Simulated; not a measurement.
# As2TbSi2, r2SCAN: a self-consistent calculation at fixed positions

Program: an electronic-structure code (development build), plane waves with its own PAW datasets. The cell is a known structure type with other elements put in, at an estimated volume. It was generated, and needn't be a real material.

## Input

Lengths are in Å, energies in eV and positions fractional. Keys for the starting density, mixing and convergence are left out.

```yaml
crystal:
  lattice:
    - [0.0, 4.357276, 0.0]
    - [4.357276, 0.0, 0.0]
    - [2.178638, 2.178638, -5.159713]
  atoms:
    - { symbol: As, position: [0.75, 0.25, 0.5] }
    - { symbol: As, position: [0.25, 0.75, 0.5] }
    - { symbol: Tb, position: [0.0, 0.0, 0.0] }
    - { symbol: Si, position: [0.38, 0.38, 0.24] }
    - { symbol: Si, position: [0.62, 0.62, 0.76] }
kpoints:
  mp_grid: { grid: [5, 5, 4], shift: [0.0, 0.0, 0.5] }
magnetization:
  spin_polarized: false
scf:
  occupations: { method: methfessel_paxton, width: 0.2009 }
hamiltonian:
  pseudopotentials: { kind: paw }
  xc: r2scan
basis:
  ecutwfc: 500
```

## Result

- Free energy: -20958.3336 eV per cell, -4191.6667 eV per atom (its zero depends on the PAW datasets)
- Energy extrapolated to zero smearing: -20958.3393 eV per cell
- Valence electrons: 57
- k-points at the start of the run: 50 (the crystal's symmetry wasn't imposed)
- Spin: not polarised

Electrons near each atom are the smooth valence density's integral over a sphere (radii in Å: As 1.40, Tb 1.40, Si 1.40). The spheres may overlap, only waves up to 11 Å⁻¹ are summed, and the values aren't ionic charges.

| Atom | Electrons |
|---|---|
| As 1 | 14.18 |
| As 2 | 14.18 |
| Tb 3 | 16.74 |
| Si 4 | 3.40 |
| Si 5 | 3.40 |

Long-wave Fourier components of the smooth valence density, as its integral over the cell times exp(-iG·r), in electrons:

| h k l | d, Å | Re | Im |
|---|---|---|---|
| 0 0 1 | 5.160 | -9.85 | 0.00 |
| 0 1 0 | 4.014 | 11.0 | 0.00 |
| 0 1 1 | 4.014 | 11.0 | 0.00 |
| 1 0 0 | 4.014 | 11.0 | 0.00 |
| 1 0 1 | 4.014 | 11.0 | 0.00 |
| 1 1 1 | 3.081 | -6.37 | 0.00 |
| 1 -1 0 | 3.081 | -6.39 | 0.00 |
| 0 1 2 | 2.700 | 11.5 | 0.00 |
| 0 1 -1 | 2.700 | 11.5 | 0.00 |
| 1 0 2 | 2.700 | 11.5 | 0.00 |
| 1 0 -1 | 2.700 | 11.5 | 0.00 |
| 1 1 0 | 2.645 | 28.9 | 0.00 |
| 1 1 2 | 2.645 | 28.9 | 0.00 |
| 1 -1 1 | 2.645 | 28.9 | 0.00 |

This state isn't known to be the ground state.
